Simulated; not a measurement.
# Sc4O8Mn4, PBE +U: a self-consistent calculation at fixed positions

Program: an electronic-structure code (development build), plane waves with its own PAW datasets. The cell is a known structure type with other elements put in, at an estimated volume. It was generated, and needn't be a real material.

## Input

Lengths are in Å, energies in eV and positions fractional. Keys for the starting density, mixing and convergence are left out.

```yaml
crystal:
  lattice:
    - [0.0, 5.69267156, 0.0]
    - [-1.64333333, 2.84633578, 11.54359649]
    - [1.64333333, 2.84633578, 11.54359649]
  atoms:
    - { symbol: Sc, position: [0.0, 0.0, 0.0] }
    - { symbol: Sc, position: [0.5, 0.5, 0.5] }
    - { symbol: Sc, position: [0.25, 0.75, 0.75] }
    - { symbol: Sc, position: [0.75, 0.25, 0.25] }
    - { symbol: O, position: [0.28865, 0.04475, 0.04465] }
    - { symbol: O, position: [0.78865, 0.54475, 0.54465] }
    - { symbol: O, position: [0.37195, 0.29475, 0.29465] }
    - { symbol: O, position: [0.87195, 0.79475, 0.79465] }
    - { symbol: O, position: [0.12805, 0.20535, 0.20525] }
    - { symbol: O, position: [0.62805, 0.70535, 0.70525] }
    - { symbol: O, position: [0.2114, 0.4553, 0.4553] }
    - { symbol: O, position: [0.7114, 0.9553, 0.9553] }
    - { symbol: Mn, position: [0.20835, 0.12505, 0.12495] }
    - { symbol: Mn, position: [0.70835, 0.62505, 0.62495] }
    - { symbol: Mn, position: [0.29165, 0.37505, 0.37495] }
    - { symbol: Mn, position: [0.79165, 0.87505, 0.87495] }
kpoints:
  mp_grid: { grid: [3, 6, 6], shift: [0.5, 0.0, 0.0] }
magnetization:
  spin_polarized: true
scf:
  occupations: { method: fermi_dirac }
hamiltonian:
  pseudopotentials: { kind: paw }
  xc: pbe
  hubbard:
    projectors: all-electron-ortho-atomic
    sites: [{ species: Mn, l: d, u: 7.44, j: 0.76 }]
basis:
  ecutwfc: 420
```

## Result

- Free energy: -28688.3473 eV per cell, -1793.0217 eV per atom (its zero depends on the PAW datasets)
- Energy extrapolated to zero smearing: -28688.3147 eV per cell
- Valence electrons: 152
- k-points at the start of the run: 56 (the crystal's symmetry wasn't imposed)
- Spin: collinear
- Total spin moment of the cell: about 16.4 μB

Electrons near each atom are the smooth valence density's integral over a sphere (radii in Å: Sc 1.40, O 0.95, Mn 1.40). The spheres may overlap, only waves up to 11 Å⁻¹ are summed, and the values aren't ionic charges. The spin moments are the program's own, from other spheres that don't overlap.

| Atom | Electrons | Spin moment, μB |
|---|---|---|
| Sc 1 | 9.88 | -0.03 |
| Sc 2 | 9.88 | -0.03 |
| Sc 3 | 9.88 | -0.03 |
| Sc 4 | 9.88 | -0.03 |
| O 5 | 5.78 | -0.03 |
| O 6 | 5.78 | -0.03 |
| O 7 | 5.78 | -0.03 |
| O 8 | 5.78 | -0.03 |
| O 9 | 5.78 | -0.03 |
| O 10 | 5.78 | -0.03 |
| O 11 | 5.78 | -0.03 |
| O 12 | 5.78 | -0.03 |
| Mn 13 | 14.63 | 3.54 |
| Mn 14 | 14.63 | 3.54 |
| Mn 15 | 14.63 | 3.54 |
| Mn 16 | 14.63 | 3.54 |

Long-wave Fourier components of the smooth valence density, as its integral over the cell times exp(-iG·r), in electrons:

| h k l | d, Å | Re | Im |
|---|---|---|---|
| 0 2 2 | 5.772 | 2.64 | 0.00 |
| 0 4 4 | 2.886 | 42.9 | 0.00 |
| 1 0 1 | 2.846 | -13.2 | -0.01 |
| 1 1 0 | 2.846 | -13.2 | 0.01 |
| 2 1 1 | 2.846 | -13.2 | 0.00 |
| 1 0 -1 | 2.764 | 49.7 | -0.02 |
| 1 1 2 | 2.764 | -49.7 | -0.01 |
| 1 2 1 | 2.764 | -49.7 | 0.02 |
| 1 -1 0 | 2.764 | 49.7 | 0.02 |
| 2 0 0 | 2.764 | -49.7 | 0.00 |
| 2 2 2 | 2.764 | 49.7 | 0.00 |
| 1 -1 -2 | 2.553 | 33.2 | 0.00 |
| 1 2 3 | 2.553 | 33.2 | 0.01 |
| 1 3 2 | 2.553 | 33.2 | 0.00 |

This state isn't known to be the ground state.
